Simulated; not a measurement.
# Yb6FeNb2, r2SCAN: a self-consistent calculation at fixed positions

Program: an electronic-structure code (development build), plane waves with its own PAW datasets. The cell is a known structure type with other elements put in, at an estimated volume. It was generated, and needn't be a real material.

## Input

Lengths are in Å, energies in eV and positions fractional. Keys for the starting density, mixing and convergence are left out.

```yaml
crystal:
  lattice:
    - [7.72731846, 0.0, 0.0]
    - [-3.86365974, 6.69205916, 0.0]
    - [0.0, 0.0, 3.97164094]
  atoms:
    - { symbol: Yb, position: [0.236, 0.0, 0.0] }
    - { symbol: Yb, position: [0.764, 0.764, 0.0] }
    - { symbol: Yb, position: [0.0, 0.236, 0.0] }
    - { symbol: Yb, position: [0.597, 0.0, 0.5] }
    - { symbol: Yb, position: [0.403, 0.403, 0.5] }
    - { symbol: Yb, position: [0.0, 0.597, 0.5] }
    - { symbol: Fe, position: [0.0, 0.0, 0.5] }
    - { symbol: Nb, position: [0.3333, 0.6667, 0.0] }
    - { symbol: Nb, position: [0.6667, 0.3333, 0.0] }
kpoints:
  mp_grid: { grid: [3, 3, 5], shift: [0.0, 0.0, 0.0] }
magnetization:
  spin_polarized: false
scf:
  occupations: { method: methfessel_paxton, width: 0.0264 }
  lower_state_search: standard
hamiltonian:
  pseudopotentials: { kind: paw }
  xc: r2scan
basis:
  ecutwfc: 500
```

## Result

- Free energy: -96442.6506 eV per cell, -10715.8501 eV per atom (its zero depends on the PAW datasets)
- Energy extrapolated to zero smearing: -96442.6509 eV per cell
- Valence electrons: 186
- k-points at the start of the run: 12
- Spin: not polarised

Electrons near each atom are the smooth valence density's integral over a sphere (radii in Å: Yb 1.40, Fe 1.40, Nb 1.40). The spheres may overlap, only waves up to 11 Å⁻¹ are summed, and the values aren't ionic charges.

| Atom | Electrons |
|---|---|
| Yb 1 | 22.28 |
| Yb 2 | 22.28 |
| Yb 3 | 22.28 |
| Yb 4 | 22.14 |
| Yb 5 | 22.14 |
| Yb 6 | 22.14 |
| Fe 7 | 15.87 |
| Nb 8 | 11.34 |
| Nb 9 | 11.34 |

Long-wave Fourier components of the smooth valence density, as its integral over the cell times exp(-iG·r), in electrons:

| h k l | d, Å | Re | Im |
|---|---|---|---|
| 0 1 0 | 6.692 | 15.4 | 0.00 |
| 1 0 0 | 6.692 | 15.4 | 0.00 |
| 1 -1 0 | 6.692 | 15.4 | 0.00 |
| 0 0 1 | 3.972 | 4.38 | 0.00 |
| 1 1 0 | 3.864 | -9.05 | 4.99 |
| 1 -2 0 | 3.864 | -9.05 | 4.99 |
| 2 -1 0 | 3.864 | -9.05 | -4.99 |
| 0 1 1 | 3.415 | 12.0 | 0.00 |
| 0 1 -1 | 3.415 | 12.0 | 0.00 |
| 1 0 1 | 3.415 | 12.0 | 0.00 |
| 1 0 -1 | 3.415 | 12.0 | 0.00 |
| 1 -1 1 | 3.415 | 12.0 | 0.00 |
| 1 -1 -1 | 3.415 | 12.0 | 0.00 |
| 0 2 0 | 3.346 | 17.2 | 0.00 |

This state isn't known to be the ground state.
